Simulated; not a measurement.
# Cu2Se2, r2SCAN +U: a self-consistent calculation at fixed positions

Program: an electronic-structure code (development build), plane waves with its own PAW datasets. The cell is a known structure type with other elements put in, at an estimated volume. It was generated, and needn't be a real material.

## Input

Lengths are in Å, energies in eV and positions fractional. Keys for the starting density, mixing and convergence are left out.

```yaml
crystal:
  lattice:
    - [5.3714722, 2.6857361, 2.6857361]
    - [2.6857361, 5.3714722, 2.6857361]
    - [2.6857361, 2.6857361, 5.3714722]
  atoms:
    - { symbol: Cu, position: [0.0, 0.0, 0.0], spin: 1.0 }
    - { symbol: Cu, position: [0.5, 0.5, 0.5], spin: 1.0 }
    - { symbol: Se, position: [0.25, 0.25, 0.25] }
    - { symbol: Se, position: [0.75, 0.75, 0.75] }
kpoints:
  mp_grid: { grid: [6, 6, 6], shift: [0.0, 0.0, 0.0] }
magnetization:
  spin_polarized: true
scf:
  occupations: { method: fermi_dirac }
hamiltonian:
  pseudopotentials: { kind: paw }
  xc: r2scan
  hubbard:
    projectors: all-electron-ortho-atomic
    sites: [{ species: Cu, l: d, u_eff: 2.88 }]
basis:
  ecutwfc: 500
```

## Result

- Free energy: -24218.0154 eV per cell, -6054.5038 eV per atom (its zero depends on the PAW datasets)
- Energy extrapolated to zero smearing: -24217.9698 eV per cell
- Valence electrons: 70
- k-points at the start of the run: 32
- Spin: collinear, with every site's spin moment under 0.01 μB

Electrons near each atom are the smooth valence density's integral over a sphere (radii in Å: Cu 1.40, Se 1.40). The spheres may overlap, only waves up to 11 Å⁻¹ are summed, and the values aren't ionic charges.

| Atom | Electrons |
|---|---|
| Cu 1 | 18.33 |
| Cu 2 | 18.33 |
| Se 3 | 15.01 |
| Se 4 | 15.01 |

Long-wave Fourier components of the smooth valence density, as the integral over the cell of the density times exp(-iG·r), in electrons:

| h k l | d, Å | Re | Im |
|---|---|---|---|
| 1 0 1 | 3.101 | 7.38 | 0.00 |
| 0 1 1 | 3.101 | 7.38 | 0.00 |
| 1 1 0 | 3.101 | 7.38 | 0.00 |
| 2 2 2 | 3.101 | 7.37 | 0.00 |
| 1 1 2 | 2.686 | 47.7 | 0.00 |
| 1 2 1 | 2.686 | 47.7 | 0.00 |
| 2 1 1 | 2.686 | 47.7 | 0.00 |
| 0 1 -1 | 1.899 | 36.7 | 0.00 |
| 1 -1 0 | 1.899 | 36.7 | 0.00 |
| 2 3 3 | 1.899 | 36.7 | 0.00 |
| 3 2 3 | 1.899 | 36.7 | 0.00 |
| 3 3 2 | 1.899 | 36.7 | 0.00 |
| 1 0 -1 | 1.899 | 36.7 | 0.00 |
| 3 4 3 | 1.620 | 6.62 | 0.00 |

This state isn't known to be the ground state.
